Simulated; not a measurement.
# Bi2Cd2Rb2Se4, r2SCAN: a self-consistent calculation at fixed positions

Program: an electronic-structure code (development build), plane waves with its own PAW datasets. The cell is a known structure type with other elements put in, then strained and with its atoms displaced. It was generated, and needn't be a real material.

## Input

Lengths are in Å, energies in eV and positions fractional. Keys for the starting density, mixing and convergence are left out.

```yaml
crystal:
  lattice:
    - [0.039727, 4.196301, 0.005893]
    - [6.712529, -2.033901, -0.011153]
    - [0.197816, -0.012303, -10.001275]
  atoms:
    - { symbol: Bi, position: [0.294834, 0.585446, 0.3101] }
    - { symbol: Bi, position: [0.78054, 0.413009, 0.707175] }
    - { symbol: Cd, position: [0.948683, 0.982956, 0.498749] }
    - { symbol: Cd, position: [0.049867, 0.015695, 0.017379] }
    - { symbol: Rb, position: [0.656031, 0.276445, 0.0892] }
    - { symbol: Rb, position: [0.383661, 0.727568, 0.92257] }
    - { symbol: Se, position: [0.939435, 0.827332, 0.292605] }
    - { symbol: Se, position: [0.061849, 0.158833, 0.733821] }
    - { symbol: Se, position: [0.35722, 0.661911, 0.56578] }
    - { symbol: Se, position: [0.741908, 0.316807, 0.459983] }
kpoints:
  mp_grid: { grid: [5, 3, 2], shift: [0.5, 0.0, 0.0] }
magnetization:
  spin_polarized: false
scf:
  occupations: { method: fermi_dirac }
  lower_state_search: "off"
hamiltonian:
  pseudopotentials: { kind: paw }
  xc: r2scan
basis:
  ecutwfc: 500
```

## Result

- Free energy: -69826.0948 eV per cell, -6982.6095 eV per atom (its zero depends on the PAW datasets)
- Energy extrapolated to zero smearing: -69826.0381 eV per cell
- Valence electrons: 152
- k-points at the start of the run: 16
- Spin: not polarised

Electrons near each atom are the smooth valence density's integral over a sphere (radii in Å: Bi 1.40, Cd 1.40, Rb 1.40, Se 1.40). The spheres may overlap, only waves up to 11 Å⁻¹ are summed, and the values aren't ionic charges.

| Atom | Electrons |
|---|---|
| Bi 1 | 12.88 |
| Bi 2 | 12.96 |
| Cd 3 | 18.77 |
| Cd 4 | 18.89 |
| Rb 5 | 7.56 |
| Rb 6 | 7.52 |
| Se 7 | 15.30 |
| Se 8 | 15.23 |
| Se 9 | 15.11 |
| Se 10 | 15.12 |

Long-wave Fourier components of the smooth valence density, as its integral over the cell times exp(-iG·r), in electrons:

| h k l | d, Å | Re | Im |
|---|---|---|---|
| 0 0 1 | 10.001 | -29.5 | 0.56 |
| 0 1 0 | 6.730 | 13.2 | -0.22 |
| 0 1 1 | 5.639 | 35.5 | -7.02 |
| 0 1 -1 | 5.530 | -5.95 | -2.05 |
| 0 0 2 | 5.000 | 17.9 | -1.21 |
| 0 1 2 | 4.055 | 12.7 | -0.87 |
| 1 0 0 | 4.027 | 36.9 | 3.83 |
| 1 -1 0 | 3.984 | 18.9 | 8.34 |
| 0 1 -2 | 3.974 | 33.0 | 0.01 |
| 1 0 1 | 3.741 | -0.03 | -12.3 |
| 1 0 -1 | 3.731 | -3.56 | -11.5 |
| 1 -1 -1 | 3.713 | 17.4 | -8.01 |
| 1 -1 1 | 3.690 | -1.79 | -13.9 |
| 0 2 0 | 3.365 | 3.04 | -2.20 |

This state isn't known to be the ground state.
